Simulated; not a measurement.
# Y2Ho2, PBE +U: a self-consistent calculation at fixed positions

Program: an electronic-structure code (development build), plane waves with its own PAW datasets. The cell is a known structure type with other elements put in, at an estimated volume. It was generated, and needn't be a real material.

## Input

Lengths are in Å, energies in eV and positions fractional. Keys for the starting density, mixing and convergence are left out.

```yaml
crystal:
  lattice:
    - [3.67877802, 3.67877802, 0.0]
    - [3.67877802, -3.67877802, 0.0]
    - [0.0, 0.0, 3.67877802]
  atoms:
    - { symbol: "Y", position: [0.0, 0.5, 0.5] }
    - { symbol: "Y", position: [0.5, 0.0, 0.5] }
    - { symbol: Ho, position: [0.0, 0.0, 0.0], spin: 4.0 }
    - { symbol: Ho, position: [0.5, 0.5, 0.0], spin: 4.0 }
kpoints:
  mp_grid: { grid: [4, 4, 5], shift: [0.5, 0.5, 0.0] }
magnetization:
  spin_polarized: true
scf:
  occupations: { method: fermi_dirac, width: 0.0253 }
hamiltonian:
  pseudopotentials: { kind: paw }
  xc: pbe
  hubbard:
    projectors: atomic
    sites: [{ species: Ho, l: f, u: 7.54, j: 0.83 }]
basis:
  ecutwfc: 420
```

## Result

- Free energy: -30335.4373 eV per cell, -7583.8593 eV per atom (its zero depends on the PAW datasets)
- Energy extrapolated to zero smearing: -30335.4334 eV per cell
- Valence electrons: 64
- k-points at the start of the run: 40 (the crystal's symmetry wasn't imposed)
- Spin: collinear
- Total spin moment of the cell: about 10.2 μB

Electrons near each atom are the smooth valence density's integral over a sphere (radii in Å: Y 1.40, Ho 1.40). The spheres may overlap, only waves up to 11 Å⁻¹ are summed, and the values aren't ionic charges. The spin moments are the program's own, from other spheres that don't overlap.

| Atom | Electrons | Spin moment, μB |
|---|---|---|
| Y 1 | 9.11 | 0.28 |
| Y 2 | 9.11 | 0.28 |
| Ho 3 | 19.01 | 4.37 |
| Ho 4 | 19.01 | 4.37 |

Long-wave Fourier components of the smooth valence density, as its integral over the cell times exp(-iG·r), in electrons:

| h k l | d, Å | Re | Im |
|---|---|---|---|
| 0 0 1 | 3.679 | 17.4 | 0.00 |
| 1 1 0 | 3.679 | 17.4 | 0.00 |
| 1 -1 0 | 3.679 | 17.4 | 0.00 |
| 0 2 0 | 2.601 | 32.7 | 0.00 |
| 1 1 1 | 2.601 | 32.7 | 0.00 |
| 1 1 -1 | 2.601 | 32.7 | 0.00 |
| 1 -1 1 | 2.601 | 32.7 | 0.00 |
| 1 -1 -1 | 2.601 | 32.7 | 0.00 |
| 2 0 0 | 2.601 | 32.7 | 0.00 |
| 0 2 1 | 2.124 | 13.4 | 0.00 |
| 0 2 -1 | 2.124 | 13.4 | 0.00 |
| 2 0 1 | 2.124 | 13.4 | 0.00 |
| 2 0 -1 | 2.124 | 13.4 | 0.00 |
| 0 0 2 | 1.839 | 21.6 | 0.00 |

This state isn't known to be the ground state. An open f shell has many self-consistent states, and a run often ends in a higher one.
